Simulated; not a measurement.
# W2Zn2O8, a composed functional: a self-consistent calculation at fixed positions

Program: an electronic-structure code (development build), plane waves with its own PAW datasets. The cell is disordered. It was generated, and needn't be a real material.

## Input

Lengths are in Å, energies in eV and positions fractional. Keys for the starting density, mixing and convergence are left out.

```yaml
crystal:
  lattice:
    - [5.137672, 0.407116, 0.343482]
    - [0.498503, 6.277446, -0.295738]
    - [0.266306, -0.687918, 4.257778]
  atoms:
    - { symbol: W, position: [0.779135, 0.440454, 0.865619] }
    - { symbol: W, position: [0.227381, 0.716867, 0.848008] }
    - { symbol: Zn, position: [0.721421, 0.004752, 0.907687] }
    - { symbol: Zn, position: [0.131137, 0.14556, 0.233743] }
    - { symbol: O, position: [0.981221, 0.500866, 0.356477] }
    - { symbol: O, position: [0.674177, 0.721361, 0.547056] }
    - { symbol: O, position: [0.999658, 0.78873, 0.399642] }
    - { symbol: O, position: [0.708905, 0.271261, 0.325345] }
    - { symbol: O, position: [0.382637, 0.305085, 0.537813] }
    - { symbol: O, position: [0.413393, 0.511661, 0.308023] }
    - { symbol: O, position: [0.488871, 0.951767, 0.332438] }
    - { symbol: O, position: [0.321408, 0.349329, 0.962362] }
kpoints:
  mp_grid: { grid: [4, 3, 4], shift: [0.5, 0.5, 0.5] }
magnetization:
  spin_polarized: false
scf:
  occupations: { method: cold, width: 0.0397 }
  lower_state_search: "off"
hamiltonian:
  pseudopotentials: { kind: paw }
  xc: { exchange: { rpw86: 0.58, b88: 0.42 }, correlation: lyp }
basis:
  ecutwfc: 420
```

## Result

- Free energy: -32086.6114 eV per cell, -2673.8843 eV per atom (its zero depends on the PAW datasets)
- Energy extrapolated to zero smearing: -32086.6122 eV per cell
- Valence electrons: 100
- k-points at the start of the run: 24
- Spin: not polarised

Electrons near each atom are the smooth valence density's integral over a sphere (radii in Å: W 1.40, Zn 1.40, O 0.95). The spheres may overlap, only waves up to 11 Å⁻¹ are summed, and the values aren't ionic charges.

| Atom | Electrons |
|---|---|
| W 1 | 11.83 |
| W 2 | 11.80 |
| Zn 3 | 11.17 |
| Zn 4 | 11.37 |
| O 5 | 5.48 |
| O 6 | 5.42 |
| O 7 | 5.43 |
| O 8 | 5.53 |
| O 9 | 5.45 |
| O 10 | 5.45 |
| O 11 | 5.41 |
| O 12 | 5.49 |

Long-wave Fourier components of the smooth valence density, as its integral over the cell times exp(-iG·r), in electrons:

| h k l | d, Å | Re | Im |
|---|---|---|---|
| 0 1 0 | 6.074 | -7.00 | -3.94 |
| 1 0 0 | 5.046 | -0.76 | 1.59 |
| 1 1 0 | 4.283 | 0.45 | 5.32 |
| 0 0 1 | 4.186 | 2.33 | -6.20 |
| 0 1 -1 | 3.871 | 14.5 | 1.00 |
| 1 -1 0 | 3.575 | -1.15 | 0.02 |
| 1 0 1 | 3.489 | -6.28 | -3.28 |
| 0 1 1 | 3.137 | -6.52 | -8.96 |
| 1 -1 1 | 3.106 | -7.12 | -0.55 |
| 1 1 -1 | 3.038 | 14.8 | -2.32 |
| 0 2 0 | 3.037 | 0.43 | 3.64 |
| 1 0 -1 | 3.008 | 9.84 | 5.03 |
| 1 1 1 | 2.951 | -0.68 | 6.11 |
| 1 2 0 | 2.840 | -10.5 | 6.48 |

This state isn't known to be the ground state.
